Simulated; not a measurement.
# Mn2Cu2Li2, a composed functional: a self-consistent calculation at fixed positions

Program: an electronic-structure code (development build), plane waves with its own PAW datasets. The cell is a known structure type with other elements put in, then strained and with its atoms displaced. It was generated, and needn't be a real material.

## Input

Lengths are in Å, energies in eV and positions fractional. Keys for the starting density, mixing and convergence are left out.

```yaml
crystal:
  lattice:
    - [3.854998, 0.010982, -0.027605]
    - [0.010982, 3.99625, -0.009016]
    - [-0.039788, -0.012995, 5.543831]
  atoms:
    - { symbol: Mn, position: [0.010438, 0.987366, 0.008432] }
    - { symbol: Mn, position: [0.518231, 0.544363, 0.022674] }
    - { symbol: Cu, position: [0.015434, 0.491461, 0.736105] }
    - { symbol: Cu, position: [0.512766, 0.998926, 0.256425] }
    - { symbol: Li, position: [0.02384, 0.987249, 0.468547] }
    - { symbol: Li, position: [0.501729, 0.503395, 0.536199] }
kpoints:
  mp_grid: { grid: [5, 5, 3], shift: [0.5, 0.5, 0.5] }
magnetization:
  spin_polarized: false
scf:
  occupations: { method: fermi_dirac }
  lower_state_search: "off"
hamiltonian:
  pseudopotentials: { kind: paw }
  xc: { exchange: r2scan, correlation: pbe }
basis:
  ecutwfc: 500
```

## Result

- Free energy: -21471.3975 eV per cell, -3578.5663 eV per atom (its zero depends on the PAW datasets)
- Energy extrapolated to zero smearing: -21471.2816 eV per cell
- Valence electrons: 74
- k-points at the start of the run: 38
- Spin: not polarised

Electrons near each atom are the smooth valence density's integral over a sphere (radii in Å: Mn 1.40, Cu 1.40, Li 1.40). The spheres may overlap, only waves up to 11 Å⁻¹ are summed, and the values aren't ionic charges.

| Atom | Electrons |
|---|---|
| Mn 1 | 14.43 |
| Mn 2 | 14.45 |
| Cu 3 | 18.65 |
| Cu 4 | 18.90 |
| Li 5 | 3.10 |
| Li 6 | 3.11 |

Long-wave Fourier components of the smooth valence density, as its integral over the cell times exp(-iG·r), in electrons:

| h k l | d, Å | Re | Im |
|---|---|---|---|
| 0 0 1 | 5.543 | 19.4 | -2.58 |
| 0 1 0 | 3.996 | 0.46 | 3.78 |
| 0 1 -1 | 3.249 | -0.23 | 33.7 |
| 0 1 1 | 3.235 | 2.60 | -26.1 |
| 1 0 -1 | 3.186 | -3.27 | -28.9 |
| 1 0 1 | 3.144 | 2.14 | 30.5 |
| 1 1 0 | 2.782 | -5.54 | -2.20 |
| 0 0 2 | 2.772 | -5.57 | -5.19 |
| 1 -1 0 | 2.767 | -4.92 | 3.13 |
| 1 1 -1 | 2.500 | 15.9 | -1.60 |
| 1 -1 -1 | 2.483 | 17.0 | 1.87 |
| 1 1 1 | 2.473 | 15.5 | -4.85 |
| 1 -1 1 | 2.469 | 15.4 | -1.29 |
| 0 1 -2 | 2.282 | -0.12 | -2.11 |

This state isn't known to be the ground state.
